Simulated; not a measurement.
# InNd3Au, a composed functional: a self-consistent calculation at fixed positions

Program: an electronic-structure code (development build), plane waves with its own PAW datasets. The cell is a known structure type with other elements put in, at an estimated volume. It was generated, and needn't be a real material.

## Input

Lengths are in Å, energies in eV and positions fractional. Keys for the starting density, mixing and convergence are left out.

```yaml
crystal:
  lattice:
    - [5.19062634, 0.0, 0.0]
    - [0.0, 5.19062634, 0.0]
    - [0.0, 0.0, 5.19062634]
  atoms:
    - { symbol: In, position: [0.0, 0.0, 0.0] }
    - { symbol: Nd, position: [0.5, 0.5, 0.0], spin: 3.0 }
    - { symbol: Nd, position: [0.0, 0.5, 0.5], spin: 3.0 }
    - { symbol: Nd, position: [0.5, 0.0, 0.5], spin: 3.0 }
    - { symbol: Au, position: [0.5, 0.5, 0.5] }
kpoints:
  mp_grid: { grid: [2, 2, 2], shift: [0, 0, 0] }
magnetization:
  spin_polarized: true
scf:
  occupations: { method: fermi_dirac }
hamiltonian:
  pseudopotentials: { kind: paw }
  xc:
    exchange: pbe
    correlation: pbe
    exx: { coeff: 0.485, omega: 0.127 }
basis:
  ecutwfc: 420
```

## Result

The hybrid ran on the mesh above. Its free energy and density were then corrected to a 4×4×4 mesh, by adding the change that a PBE run showed between the two meshes.

- Free energy: -40771.0994 eV per cell, -8154.2199 eV per atom (its zero depends on the PAW datasets)
- Valence electrons: 74
- Spin: collinear
- Total spin moment of the cell: about 10.1 μB

Electrons near each atom are the smooth valence density's integral over a sphere (radii in Å: In 1.40, Nd 1.40, Au 1.40). The spheres may overlap, only waves up to 11 Å⁻¹ are summed, and the values aren't ionic charges. The spin moments are the program's own, from other spheres that don't overlap.

| Atom | Electrons | Spin moment, μB |
|---|---|---|
| In 1 | 11.42 | -0.06 |
| Nd 2 | 11.63 | 2.99 |
| Nd 3 | 11.63 | 2.99 |
| Nd 4 | 11.61 | 3.03 |
| Au 5 | 18.78 | -0.01 |

Long-wave Fourier components of the smooth valence density, as its integral over the cell times exp(-iG·r), in electrons:

| h k l | d, Å | Re | Im |
|---|---|---|---|
| 0 0 1 | 5.191 | -15.7 | 0.00 |
| 0 1 0 | 5.191 | -15.7 | 0.00 |
| 1 0 0 | 5.191 | -15.7 | 0.00 |
| 0 1 1 | 3.670 | 14.6 | 0.00 |
| 0 1 -1 | 3.670 | 14.6 | 0.00 |
| 1 0 1 | 3.670 | 14.6 | 0.00 |
| 1 0 -1 | 3.670 | 14.5 | 0.00 |
| 1 1 0 | 3.670 | 14.6 | 0.00 |
| 1 -1 0 | 3.670 | 14.6 | 0.00 |
| 1 1 1 | 2.997 | 15.1 | 0.00 |
| 1 1 -1 | 2.997 | 15.1 | 0.00 |
| 1 -1 1 | 2.997 | 15.1 | 0.00 |
| 1 -1 -1 | 2.997 | 15.1 | 0.00 |
| 0 0 2 | 2.595 | 32.5 | 0.00 |

This state isn't known to be the ground state. An open f shell has many self-consistent states, and a run often ends in a higher one.
